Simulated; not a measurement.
# O6V4, r2SCAN: a self-consistent calculation at fixed positions

Program: an electronic-structure code (development build), plane waves with its own PAW datasets. The cell is strained, with displaced atoms. It was generated, and needn't be a real material.

## Input

Lengths are in Å, energies in eV and positions fractional. Keys for the starting density, mixing and convergence are left out.

```yaml
crystal:
  lattice:
    - [4.25686202, 2.521098, 0.02114258]
    - [4.24312166, -2.49747404, 0.01554176]
    - [5.48684305, 0.01010143, -4.53394951]
  atoms:
    - { symbol: O, position: [0.20170685, 0.50323056, 0.24676736] }
    - { symbol: O, position: [0.50046626, 0.80149605, 0.257949] }
    - { symbol: O, position: [0.8056823, 0.49408584, 0.75729886] }
    - { symbol: O, position: [0.50586306, 0.19175048, 0.74558622] }
    - { symbol: O, position: [0.19304406, 0.8070094, 0.74855889] }
    - { symbol: O, position: [0.80239552, 0.19568684, 0.24808719] }
    - { symbol: V, position: [0.78141355, 0.76619379, 0.94966282], spin: 2.0 }
    - { symbol: V, position: [0.22801904, 0.22882544, 0.54316034], spin: 2.0 }
    - { symbol: V, position: [0.22749775, 0.23190919, 0.04713413], spin: 2.0 }
    - { symbol: V, position: [0.76820562, 0.77026522, 0.45705858], spin: 2.0 }
kpoints:
  mp_grid: { grid: [5, 5, 4], shift: [0.0, 0.5, 0.5] }
magnetization:
  spin_polarized: true
scf:
  occupations: { method: fermi_dirac }
hamiltonian:
  pseudopotentials: { kind: paw }
  xc: r2scan
basis:
  ecutwfc: 500
```

## Result

- Free energy: -15078.6598 eV per cell, -1507.8660 eV per atom (its zero depends on the PAW datasets)
- Energy extrapolated to zero smearing: -15078.6030 eV per cell
- Valence electrons: 88
- k-points at the start of the run: 50
- Spin: collinear
- Total spin moment of the cell: about 0.0 μB

Electrons near each atom are the smooth valence density's integral over a sphere (radii in Å: O 0.95, V 1.40). The spheres may overlap, only waves up to 11 Å⁻¹ are summed, and the values aren't ionic charges. The spin moments are the program's own, from other spheres that don't overlap.

| Atom | Electrons | Spin moment, μB |
|---|---|---|
| O 1 | 5.85 | 0.00 |
| O 2 | 5.78 | 0.00 |
| O 3 | 5.81 | 0.00 |
| O 4 | 5.80 | 0.00 |
| O 5 | 6.33 | 0.00 |
| O 6 | 6.25 | -0.01 |
| V 7 | 14.47 | 0.59 |
| V 8 | 14.65 | -0.56 |
| V 9 | 14.27 | -0.65 |
| V 10 | 14.38 | 0.63 |

Long-wave Fourier components of the smooth valence density, as the integral over the cell of the density times exp(-iG·r), in electrons:

| h k l | d, Å | Re | Im |
|---|---|---|---|
| 0 0 1 | 4.558 | -0.26 | 0.21 |
| 1 1 1 | 4.106 | 0.19 | 0.33 |
| 1 0 1 | 4.100 | 0.26 | 0.68 |
| 0 1 1 | 4.087 | -1.09 | 0.01 |
| 1 0 0 | 3.699 | 2.17 | 0.13 |
| 0 1 0 | 3.680 | 1.33 | -0.02 |
| 1 1 2 | 3.538 | -37.5 | -0.67 |
| 1 1 0 | 2.721 | -26.6 | 0.19 |
| 0 1 2 | 2.652 | -11.5 | -0.39 |
| 1 0 2 | 2.652 | -10.3 | -0.32 |
| 1 -1 0 | 2.509 | 17.2 | -0.29 |
| 2 1 2 | 2.471 | -7.08 | 0.38 |
| 1 2 2 | 2.460 | -5.73 | 0.08 |
| 1 0 -1 | 2.338 | 1.44 | -0.40 |

This state isn't known to be the ground state.
